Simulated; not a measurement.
# Ba2Pb2Ag2, r2SCAN: a self-consistent calculation at fixed positions

Program: an electronic-structure code (development build), plane waves with its own PAW datasets. The cell is a known structure type with other elements put in, at an estimated volume. It was generated, and needn't be a real material.

## Input

Lengths are in Å, energies in eV and positions fractional. Keys for the starting density, mixing and convergence are left out.

```yaml
crystal:
  lattice:
    - [4.816056, 0.0, 0.0]
    - [0.0, 4.816056, 0.0]
    - [0.0, 0.0, 7.847537]
  atoms:
    - { symbol: Ba, position: [0.0, 0.5, 0.19] }
    - { symbol: Ba, position: [0.5, 0.0, 0.81] }
    - { symbol: Pb, position: [0.0, 0.0, 0.0] }
    - { symbol: Pb, position: [0.5, 0.5, 0.0] }
    - { symbol: Ag, position: [0.0, 0.5, 0.68] }
    - { symbol: Ag, position: [0.5, 0.0, 0.32] }
kpoints:
  mp_grid: { grid: [4, 4, 3], shift: [0.0, 0.0, 0.5] }
magnetization:
  spin_polarized: false
scf:
  occupations: { method: fermi_dirac }
  lower_state_search: "off"
hamiltonian:
  pseudopotentials: { kind: paw }
  xc: r2scan
basis:
  ecutwfc: 500
```

## Result

- Free energy: -50972.6842 eV per cell, -8495.4474 eV per atom (its zero depends on the PAW datasets)
- Energy extrapolated to zero smearing: -50972.6145 eV per cell
- Valence electrons: 86
- k-points at the start of the run: 12
- Spin: not polarised

Electrons near each atom are the smooth valence density's integral over a sphere (radii in Å: Ba 1.40, Pb 1.40, Ag 1.40). The spheres may overlap, only waves up to 11 Å⁻¹ are summed, and the values aren't ionic charges.

| Atom | Electrons |
|---|---|
| Ba 1 | 7.69 |
| Ba 2 | 7.69 |
| Pb 3 | 12.41 |
| Pb 4 | 12.41 |
| Ag 5 | 17.91 |
| Ag 6 | 17.91 |

Long-wave Fourier components of the smooth valence density, as its integral over the cell times exp(-iG·r), in electrons:

| h k l | d, Å | Re | Im |
|---|---|---|---|
| 0 0 1 | 7.848 | 16.2 | 0.00 |
| 0 1 1 | 4.105 | 0.00 | -17.4 |
| 0 1 -1 | 4.105 | 0.00 | 17.4 |
| 1 0 1 | 4.105 | 0.00 | 17.4 |
| 1 0 -1 | 4.105 | 0.00 | -17.4 |
| 0 0 2 | 3.924 | -7.33 | 0.00 |
| 1 1 0 | 3.405 | -18.9 | 0.00 |
| 1 -1 0 | 3.405 | -18.9 | 0.00 |
| 1 1 1 | 3.124 | 23.9 | 0.00 |
| 1 1 -1 | 3.124 | 23.9 | 0.00 |
| 1 -1 1 | 3.124 | 23.9 | 0.00 |
| 1 -1 -1 | 3.124 | 23.9 | 0.00 |
| 0 1 2 | 3.042 | 0.00 | 24.5 |
| 0 1 -2 | 3.042 | 0.00 | -24.5 |

This state isn't known to be the ground state.
